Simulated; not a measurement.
# NiF3, PBEsol +U: a self-consistent calculation at fixed positions

Program: an electronic-structure code (development build), plane waves with its own PAW datasets. The cell is a known structure type with other elements put in, at an estimated volume. It was generated, and needn't be a real material.

## Input

Lengths are in Å, energies in eV and positions fractional. Keys for the starting density, mixing and convergence are left out.

```yaml
crystal:
  lattice:
    - [3.82856847, 0.0, 0.0]
    - [0.0, 3.82856847, 0.0]
    - [0.0, 0.0, 3.82856847]
  atoms:
    - { symbol: Ni, position: [0.0, 0.0, 0.0], spin: 3.0 }
    - { symbol: F, position: [0.5, 0.0, 0.0] }
    - { symbol: F, position: [0.0, 0.5, 0.0] }
    - { symbol: F, position: [0.0, 0.0, 0.5] }
kpoints:
  mp_grid: { grid: [5, 5, 5], shift: [0.0, 0.0, 0.0] }
magnetization:
  spin_polarized: true
scf:
  occupations: { method: fermi_dirac, width: 0.0259 }
  lower_state_search: "off"
hamiltonian:
  pseudopotentials: { kind: paw }
  xc: pbesol
  hubbard:
    projectors: all-electron-ortho-atomic
    sites: [{ species: Ni, l: d, u_eff: 1.52 }]
basis:
  ecutwfc: 420
```

## Result

- Free energy: -8202.9684 eV per cell, -2050.7421 eV per atom (its zero depends on the PAW datasets)
- Energy extrapolated to zero smearing: -8202.9622 eV per cell
- Valence electrons: 39
- k-points at the start of the run: 10
- Spin: collinear
- Total spin moment of the cell: about 1.4 μB

Electrons near each atom are the smooth valence density's integral over a sphere (radii in Å: Ni 1.38, F 0.96). The spheres may overlap, only waves up to 11 Å⁻¹ are summed, and the values aren't ionic charges. The spin moments are the program's own, from other spheres that don't overlap.

| Atom | Electrons | Spin moment, μB |
|---|---|---|
| Ni 1 | 18.03 | 1.26 |
| F 2 | 6.65 | 0.02 |
| F 3 | 6.65 | 0.02 |
| F 4 | 6.65 | 0.02 |

Eigenvalues of the Hubbard occupation matrices (spin up; spin down):

- Ni 1 3d: 0.82 0.82 1.00 1.00 1.00; 0.24 0.24 0.96 0.96 0.96

Long-wave Fourier components of the smooth valence density, as the integral over the cell of the density times exp(-iG·r), in electrons:

| h k l | d, Å | Re | Im |
|---|---|---|---|
| 0 0 1 | 3.829 | 20.5 | 0.00 |
| 0 1 0 | 3.829 | 20.5 | 0.00 |
| 1 0 0 | 3.829 | 20.5 | 0.00 |
| 0 1 1 | 2.707 | 7.48 | 0.00 |
| 0 1 -1 | 2.707 | 7.48 | 0.00 |
| 1 0 1 | 2.707 | 7.48 | 0.00 |
| 1 0 -1 | 2.707 | 7.48 | 0.00 |
| 1 1 0 | 2.707 | 7.48 | 0.00 |
| 1 -1 0 | 2.707 | 7.48 | 0.00 |
| 1 1 1 | 2.210 | -1.87 | 0.00 |
| 1 1 -1 | 2.210 | -1.87 | 0.00 |
| 1 -1 1 | 2.210 | -1.87 | 0.00 |
| 1 -1 -1 | 2.210 | -1.87 | 0.00 |
| 0 0 2 | 1.914 | 21.3 | 0.00 |

This state isn't known to be the ground state.
